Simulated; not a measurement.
# Cu4Bi4S8, PBE: a self-consistent calculation at fixed positions

Program: an electronic-structure code (development build), plane waves with its own PAW datasets. The cell is strained, with displaced atoms. It was generated, and needn't be a real material.

## Input

Lengths are in Å, energies in eV and positions fractional. Keys for the starting density, mixing and convergence are left out.

```yaml
crystal:
  lattice:
    - [6.163634, 0.000587, 0.000297]
    - [0.000374, 3.932922, -0.000366]
    - [0.000703, -0.001355, 14.579686]
  atoms:
    - { symbol: Cu, position: [0.748752, 0.759129, 0.171641] }
    - { symbol: Cu, position: [0.754814, 0.254215, 0.671334] }
    - { symbol: Cu, position: [0.2492, 0.744875, 0.329062] }
    - { symbol: Cu, position: [0.251412, 0.24779, 0.826024] }
    - { symbol: Bi, position: [0.231111, 0.25042, 0.065829] }
    - { symbol: Bi, position: [0.271042, 0.740664, 0.563065] }
    - { symbol: Bi, position: [0.733955, 0.246168, 0.437341] }
    - { symbol: Bi, position: [0.770129, 0.756437, 0.936442] }
    - { symbol: S, position: [0.642936, 0.249115, 0.101372] }
    - { symbol: S, position: [0.843051, 0.752251, 0.601592] }
    - { symbol: S, position: [0.140423, 0.240799, 0.397482] }
    - { symbol: S, position: [0.356424, 0.762776, 0.898604] }
    - { symbol: S, position: [0.136582, 0.744611, 0.184121] }
    - { symbol: S, position: [0.369236, 0.243268, 0.684414] }
    - { symbol: S, position: [0.624366, 0.742166, 0.317719] }
    - { symbol: S, position: [0.873412, 0.254183, 0.81871] }
kpoints:
  mp_grid: { grid: [3, 5, 2], shift: [0.0, 0.5, 0.5] }
magnetization:
  spin_polarized: false
scf:
  occupations: { method: fermi_dirac }
  lower_state_search: "off"
hamiltonian:
  pseudopotentials: { kind: paw }
  xc: pbe
basis:
  ecutwfc: 420
```

## Result

- Free energy: -83307.7739 eV per cell, -5206.7359 eV per atom (its zero depends on the PAW datasets)
- Energy extrapolated to zero smearing: -83307.7601 eV per cell
- Valence electrons: 184
- k-points at the start of the run: 15
- Spin: not polarised

Electrons near each atom are the smooth valence density's integral over a sphere (radii in Å: Cu 1.40, Bi 1.40, S 1.32). The spheres may overlap, only waves up to 11 Å⁻¹ are summed, and the values aren't ionic charges.

| Atom | Electrons |
|---|---|
| Cu 1 | 18.71 |
| Cu 2 | 18.76 |
| Cu 3 | 18.80 |
| Cu 4 | 18.80 |
| Bi 5 | 12.70 |
| Bi 6 | 12.65 |
| Bi 7 | 12.69 |
| Bi 8 | 12.69 |
| S 9 | 5.36 |
| S 10 | 5.34 |
| S 11 | 5.36 |
| S 12 | 5.34 |
| S 13 | 5.38 |
| S 14 | 5.38 |
| S 15 | 5.36 |
| S 16 | 5.37 |

Long-wave Fourier components of the smooth valence density, as the integral over the cell of the density times exp(-iG·r), in electrons:

| h k l | d, Å | Re | Im |
|---|---|---|---|
| 0 0 1 | 14.580 | -0.41 | -0.04 |
| 0 0 2 | 7.290 | -11.7 | -0.32 |
| 1 0 1 | 5.677 | 0.50 | 0.28 |
| 1 0 -1 | 5.677 | 1.17 | -0.30 |
| 0 0 3 | 4.860 | -0.53 | -0.92 |
| 1 0 2 | 4.707 | 28.1 | 1.44 |
| 1 0 -2 | 4.707 | -28.3 | 0.74 |
| 0 1 0 | 3.933 | 0.58 | -0.06 |
| 1 0 3 | 3.817 | -5.30 | -0.10 |
| 1 0 -3 | 3.816 | -2.58 | 0.65 |
| 0 1 -1 | 3.797 | -44.0 | 0.39 |
| 0 1 1 | 3.797 | 47.2 | -0.17 |
| 0 0 4 | 3.645 | -38.0 | -0.25 |
| 0 1 -2 | 3.462 | 0.80 | 0.27 |

This state isn't known to be the ground state.
